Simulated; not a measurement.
# B2Ru3, PBE: a self-consistent calculation at fixed positions

Program: an electronic-structure code (development build), plane waves with its own PAW datasets. The cell is a crystal's, with a point defect. It was generated, and needn't be a real material.

## Input

Lengths are in Å, energies in eV and positions fractional. Keys for the starting density, mixing and convergence are left out.

```yaml
crystal:
  lattice:
    - [2.698115, 4.703077, 0.032804]
    - [-2.691288, 4.699136, -0.01776]
    - [0.027904, 0.004793, 2.996563]
  atoms:
    - { symbol: B, position: [0.326361, 0.350572, 0.012953] }
    - { symbol: B, position: [0.699299, 0.663912, 0.025162] }
    - { symbol: Ru, position: [0.491426, 0.510439, 0.479901] }
    - { symbol: Ru, position: [0.500099, 0.979804, 0.546473] }
    - { symbol: Ru, position: [0.02281, 0.440842, 0.47056] }
kpoints:
  mp_grid: { grid: [4, 4, 6], shift: [0.0, 0.0, 0.5] }
magnetization:
  spin_polarized: false
scf:
  occupations: { method: fermi_dirac }
  lower_state_search: "off"
hamiltonian:
  pseudopotentials: { kind: paw }
  xc: pbe
basis:
  ecutwfc: 420
```

## Result

- Free energy: -17945.1373 eV per cell, -3589.0275 eV per atom (its zero depends on the PAW datasets)
- Energy extrapolated to zero smearing: -17945.0296 eV per cell
- Valence electrons: 54
- k-points at the start of the run: 48
- Spin: not polarised

Electrons near each atom are the smooth valence density's integral over a sphere (radii in Å: B 1.15, Ru 1.40). The spheres may overlap, only waves up to 11 Å⁻¹ are summed, and the values aren't ionic charges.

| Atom | Electrons |
|---|---|
| B 1 | 3.29 |
| B 2 | 3.23 |
| Ru 3 | 15.33 |
| Ru 4 | 15.37 |
| Ru 5 | 15.53 |

Long-wave Fourier components of the smooth valence density, as its integral over the cell times exp(-iG·r), in electrons:

| h k l | d, Å | Re | Im |
|---|---|---|---|
| 1 1 0 | 4.701 | -14.7 | -4.33 |
| 1 0 0 | 4.678 | -14.5 | -2.37 |
| 0 1 0 | 4.672 | -14.3 | -2.05 |
| 0 0 1 | 2.996 | -25.3 | -0.60 |
| 2 1 0 | 2.711 | -6.51 | -0.37 |
| 1 2 0 | 2.708 | -7.59 | 2.92 |
| 1 -1 0 | 2.694 | -5.26 | 6.32 |
| 1 0 1 | 2.544 | 6.94 | -1.06 |
| 0 1 -1 | 2.539 | 7.35 | -3.48 |
| 1 1 1 | 2.530 | 6.23 | 1.33 |
| 1 1 -1 | 2.523 | 6.40 | 4.72 |
| 0 1 1 | 2.506 | 5.88 | 6.19 |
| 1 0 -1 | 2.503 | 7.22 | 4.26 |
| 2 2 0 | 2.350 | 20.4 | 5.06 |

This state isn't known to be the ground state.
